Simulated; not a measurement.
# O2LiCr, r2SCAN0: a self-consistent calculation at fixed positions

Program: an electronic-structure code (development build), plane waves with its own PAW datasets. The cell is strained, with displaced atoms. It was generated, and needn't be a real material.

## Input

Lengths are in Å, energies in eV and positions fractional. Keys for the starting density, mixing and convergence are left out.

```yaml
crystal:
  lattice:
    - [2.872526, -0.006389, 0.00833]
    - [-1.441796, 2.482317, -0.013666]
    - [0.017502, -1.670937, 4.72635]
  atoms:
    - { symbol: O, position: [0.234695, 0.505362, 0.725563], spin: 0.0 }
    - { symbol: O, position: [0.734975, 0.503708, 0.272451], spin: 0.0 }
    - { symbol: Li, position: [0.999086, 0.002106, 0.997066], spin: 0.0 }
    - { symbol: Cr, position: [0.502709, 0.022628, 0.49772], spin: 3.0 }
kpoints:
  mp_grid: { grid: [5, 5, 2], shift: [0, 0, 0] }
magnetization:
  spin_polarized: true
scf:
  occupations: { method: gaussian, width: 0.0454 }
hamiltonian:
  pseudopotentials: { kind: paw }
  xc: r2scan0
basis:
  ecutwfc: 500
```

## Result

The hybrid ran on the mesh above. Its free energy and density were then corrected to a 7×8×4 mesh, by adding the change that an r2SCAN run showed between the two meshes.

- Free energy: -4727.3762 eV per cell, -1181.8441 eV per atom (its zero depends on the PAW datasets)
- Valence electrons: 29
- k-points at the start of the run: 26
- Spin: collinear
- Total spin moment of the cell: about 3.0 μB

Electrons near each atom are the smooth valence density's integral over a sphere (radii in Å: O 0.95, Li 1.40, Cr 1.40). The spheres may overlap, only waves up to 11 Å⁻¹ are summed, and the values aren't ionic charges. The spin moments are the program's own, from other spheres that don't overlap.

| Atom | Electrons | Spin moment, μB |
|---|---|---|
| O 1 | 5.86 | 0.04 |
| O 2 | 5.87 | 0.05 |
| Li 3 | 3.47 | 0.00 |
| Cr 4 | 14.34 | 2.39 |

Long-wave Fourier components of the smooth valence density, as the integral over the cell of the density times exp(-iG·r), in electrons:

| h k l | d, Å | Re | Im |
|---|---|---|---|
| 0 0 1 | 4.720 | -10.7 | -0.13 |
| 1 -1 0 | 2.449 | -6.33 | -0.98 |
| 0 1 -1 | 2.445 | -5.04 | 1.15 |
| 1 0 0 | 2.444 | -6.32 | 0.14 |
| 0 0 2 | 2.360 | 2.27 | 0.20 |
| 1 -1 1 | 2.356 | 1.99 | 0.18 |
| 1 0 -1 | 2.340 | 2.02 | -0.93 |
| 0 1 0 | 2.334 | 1.84 | -0.91 |
| 0 1 -2 | 2.038 | 14.2 | -1.47 |
| 1 0 1 | 2.033 | 14.4 | 0.65 |
| 1 -1 -1 | 2.028 | 14.4 | 1.47 |
| 1 -1 2 | 1.878 | -3.03 | -0.64 |
| 1 0 -2 | 1.865 | -3.09 | 0.37 |
| 0 1 1 | 1.858 | -3.85 | 0.78 |

This state isn't known to be the ground state. The atoms' spin moments are those before the correction to the finer mesh. A hybrid can settle in a wrong state on a partly filled d or f shell, so these values are doubtful.
